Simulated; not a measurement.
# KTbS2, PBE0: a self-consistent calculation at fixed positions

Program: an electronic-structure code (development build), plane waves with its own PAW datasets. The cell is strained, with displaced atoms. It was generated, and needn't be a real material.

## Input

Lengths are in Å, energies in eV and positions fractional. Keys for the starting density, mixing and convergence are left out.

```yaml
crystal:
  lattice:
    - [4.021832, -0.007521, -0.002419]
    - [-2.017429, 3.52919, -0.007533]
    - [-2.017441, 1.160731, 7.243156]
  atoms:
    - { symbol: K, position: [0.025335, 0.067097, 0.959671] }
    - { symbol: Tb, position: [0.482421, 0.49965, 0.498708], spin: 6.0 }
    - { symbol: S, position: [0.283127, 0.770782, 0.71802] }
    - { symbol: S, position: [0.759388, 0.219302, 0.295196] }
kpoints:
  mp_grid: { grid: [5, 5, 3], shift: [0, 0, 0] }
magnetization:
  spin_polarized: true
scf:
  occupations: { method: fermi_dirac }
hamiltonian:
  pseudopotentials: { kind: paw }
  xc: pbe0
basis:
  ecutwfc: 420
```

## Result

- Free energy: -13296.1005 eV per cell, -3324.0251 eV per atom (its zero depends on the PAW datasets)
- Energy extrapolated to zero smearing: -13296.1005 eV per cell
- Valence electrons: 40
- k-points at the start of the run: 38
- Spin: collinear
- Total spin moment of the cell: about 6.0 μB

Electrons near each atom are the smooth valence density's integral over a sphere (radii in Å: K 1.40, Tb 1.40, S 1.32). The spheres may overlap, only waves up to 11 Å⁻¹ are summed, and the values aren't ionic charges. The spin moments are the program's own, from other spheres that don't overlap.

| Atom | Electrons | Spin moment, μB |
|---|---|---|
| K 1 | 7.90 | 0.00 |
| Tb 2 | 16.60 | 5.99 |
| S 3 | 5.45 | -0.02 |
| S 4 | 5.41 | -0.03 |

Long-wave Fourier components of the smooth valence density, as its integral over the cell times exp(-iG·r), in electrons:

| h k l | d, Å | Re | Im |
|---|---|---|---|
| 0 0 1 | 7.245 | -11.9 | 1.94 |
| 0 0 2 | 3.622 | 11.8 | 3.58 |
| 0 1 0 | 3.483 | -6.34 | -2.31 |
| 1 -1 -1 | 3.454 | -5.79 | -1.33 |
| 1 0 0 | 3.442 | -7.40 | -2.25 |
| 0 1 1 | 3.348 | 11.4 | -0.73 |
| 1 -1 0 | 3.332 | 11.3 | 3.85 |
| 1 0 -1 | 3.324 | 11.3 | -0.38 |
| 0 1 -1 | 2.964 | 20.1 | -2.81 |
| 1 -1 -2 | 2.940 | 20.8 | -0.55 |
| 1 0 1 | 2.930 | 21.2 | 0.85 |
| 0 1 2 | 2.731 | -4.57 | 0.10 |
| 1 -1 1 | 2.728 | -5.10 | 0.69 |
| 1 0 -2 | 2.725 | -4.56 | -3.96 |

This state isn't known to be the ground state. A hybrid can settle in a wrong state on a partly filled d or f shell, so these values are doubtful.
